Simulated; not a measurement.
# S4Fe3, r2SCAN: a self-consistent calculation at fixed positions

Program: an electronic-structure code (development build), plane waves with its own PAW datasets. The cell is a known structure type with other elements put in, at an estimated volume. It was generated, and needn't be a real material.

## Input

Lengths are in Å, energies in eV and positions fractional. Keys for the starting density, mixing and convergence are left out.

```yaml
crystal:
  lattice:
    - [0.0, 3.397407, 0.0]
    - [2.807481, -1.698704, 5.409083]
    - [5.956257, 0.0, 0.0]
  atoms:
    - { symbol: S, position: [0.3889, 0.7778, 0.9477] }
    - { symbol: S, position: [0.6111, 0.2222, 0.0523] }
    - { symbol: Fe, position: [0.2429, 0.4858, 0.8002] }
    - { symbol: Fe, position: [0.7571, 0.5142, 0.1998] }
    - { symbol: S, position: [0.8623, 0.7246, 0.4747] }
    - { symbol: S, position: [0.1377, 0.2754, 0.5253] }
    - { symbol: Fe, position: [0.5, 0.0, 0.5] }
kpoints:
  mp_grid: { grid: [6, 4, 4], shift: [0.0, 0.5, 0.0] }
magnetization:
  spin_polarized: false
scf:
  occupations: { method: fermi_dirac, width: 0.0606 }
  lower_state_search: "off"
hamiltonian:
  pseudopotentials: { kind: paw }
  xc: r2scan
basis:
  ecutwfc: 500
```

## Result

- Free energy: -17081.8617 eV per cell, -2440.2660 eV per atom (its zero depends on the PAW datasets)
- Energy extrapolated to zero smearing: -17081.8122 eV per cell
- Valence electrons: 72
- k-points at the start of the run: 48
- Spin: not polarised

Electrons near each atom are the smooth valence density's integral over a sphere (radii in Å: S 1.32, Fe 1.40). The spheres may overlap, only waves up to 11 Å⁻¹ are summed, and the values aren't ionic charges.

| Atom | Electrons |
|---|---|
| S 1 | 5.39 |
| S 2 | 5.39 |
| Fe 3 | 15.76 |
| Fe 4 | 15.76 |
| S 5 | 5.34 |
| S 6 | 5.34 |
| Fe 7 | 15.72 |

Long-wave Fourier components of the smooth valence density, as the integral over the cell of the density times exp(-iG·r), in electrons:

| h k l | d, Å | Re | Im |
|---|---|---|---|
| 0 1 0 | 5.409 | -13.9 | 0.00 |
| 0 0 1 | 5.287 | -5.70 | 0.00 |
| 0 1 1 | 5.148 | -18.9 | 0.00 |
| 1 0 0 | 3.241 | -11.5 | 0.00 |
| 1 -1 0 | 3.241 | -11.5 | 0.00 |
| 0 1 -1 | 3.128 | -18.3 | 0.00 |
| 0 2 1 | 3.042 | -8.93 | 0.00 |
| 0 1 2 | 2.977 | 26.1 | 0.00 |
| 1 0 1 | 2.951 | 27.9 | 0.00 |
| 1 -1 -1 | 2.951 | 27.9 | 0.00 |
| 0 2 0 | 2.704 | 23.9 | 0.00 |
| 0 0 2 | 2.643 | 0.51 | 0.00 |
| 1 0 -1 | 2.608 | -15.6 | 0.00 |
| 1 -1 1 | 2.608 | -15.6 | 0.00 |

This state isn't known to be the ground state. Spin polarisation was switched off, and a magnetic state may lie much lower.
